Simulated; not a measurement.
# Li6Sm2Bi4, r2SCAN +U: a self-consistent calculation at fixed positions

Program: an electronic-structure code (development build), plane waves with its own PAW datasets. The cell is a known structure type with other elements put in, at an estimated volume. It was generated, and needn't be a real material.

## Input

Lengths are in Å, energies in eV and positions fractional. Keys for the starting density, mixing and convergence are left out.

```yaml
crystal:
  lattice:
    - [2.31120205, 4.00312316, 0.0]
    - [-2.31120106, 4.00312316, 7.41698573]
    - [4.62240311, 0.0, 7.41698573]
  atoms:
    - { symbol: Li, position: [0.177, 0.4897, 0.1563] }
    - { symbol: Li, position: [0.677, 0.9897, 0.6563] }
    - { symbol: Li, position: [0.323, 0.0103, 0.3437] }
    - { symbol: Li, position: [0.823, 0.5103, 0.8437] }
    - { symbol: Li, position: [0.25, 0.75, 0.75] }
    - { symbol: Li, position: [0.75, 0.25, 0.25] }
    - { symbol: Sm, position: [0.0, 0.0, 0.0], spin: 5.0 }
    - { symbol: Sm, position: [0.5, 0.5, 0.5], spin: -5.0 }
    - { symbol: Bi, position: [0.372125, 0.294575, 0.961175] }
    - { symbol: Bi, position: [0.872125, 0.794575, 0.461175] }
    - { symbol: Bi, position: [0.127875, 0.205425, 0.538825] }
    - { symbol: Bi, position: [0.627875, 0.705425, 0.038825] }
kpoints:
  mp_grid: { grid: [4, 3, 3], shift: [0.0, 0.5, 0.5] }
magnetization:
  spin_polarized: true
scf:
  occupations: { method: methfessel_paxton, width: 0.0843 }
hamiltonian:
  pseudopotentials: { kind: paw }
  xc: r2scan
  hubbard:
    projectors: all-electron-ortho-atomic
    sites: [{ species: Sm, l: f, u_eff: 7.33 }]
basis:
  ecutwfc: 500
```

## Result

- Free energy: -67399.2767 eV per cell, -5616.6064 eV per atom (its zero depends on the PAW datasets)
- Energy extrapolated to zero smearing: -67399.2775 eV per cell
- Valence electrons: 110
- k-points at the start of the run: 19
- Spin: collinear
- Total spin moment of the cell: about 0.0 μB

Electrons near each atom are the smooth valence density's integral over a sphere (radii in Å: Li 1.40, Sm 1.40, Bi 1.40). The spheres may overlap, only waves up to 11 Å⁻¹ are summed, and the values aren't ionic charges. The spin moments are the program's own, from other spheres that don't overlap.

| Atom | Electrons | Spin moment, μB |
|---|---|---|
| Li 1 | 2.78 | -0.01 |
| Li 2 | 2.78 | 0.01 |
| Li 3 | 2.78 | 0.01 |
| Li 4 | 2.78 | -0.01 |
| Li 5 | 2.52 | 0.00 |
| Li 6 | 2.52 | 0.00 |
| Sm 7 | 13.85 | 5.94 |
| Sm 8 | 13.85 | -5.94 |
| Bi 9 | 13.05 | -0.01 |
| Bi 10 | 13.05 | 0.01 |
| Bi 11 | 13.05 | 0.01 |
| Bi 12 | 13.05 | -0.01 |

Long-wave Fourier components of the smooth valence density, as its integral over the cell times exp(-iG·r), in electrons:

| h k l | d, Å | Re | Im |
|---|---|---|---|
| 0 1 1 | 7.417 | 14.5 | 0.00 |
| 1 0 1 | 4.003 | 1.38 | 0.00 |
| 1 1 0 | 4.003 | 1.38 | 0.00 |
| 0 1 -1 | 4.003 | 1.37 | 0.00 |
| 0 2 2 | 3.708 | -15.9 | 0.00 |
| 1 2 1 | 3.523 | 46.1 | 0.00 |
| 1 0 -1 | 3.523 | -7.29 | 0.00 |
| 1 1 2 | 3.523 | -7.28 | 0.00 |
| 1 -1 0 | 3.523 | 46.1 | 0.00 |
| 0 2 0 | 3.523 | -7.23 | 0.00 |
| 0 0 2 | 3.523 | 46.1 | 0.00 |
| 1 3 2 | 2.720 | 38.6 | 0.00 |
| 1 2 3 | 2.720 | 30.3 | 0.00 |
| 1 -2 -1 | 2.720 | 38.6 | 0.00 |

This state isn't known to be the ground state. An open f shell has many self-consistent states, and a run often ends in a higher one.
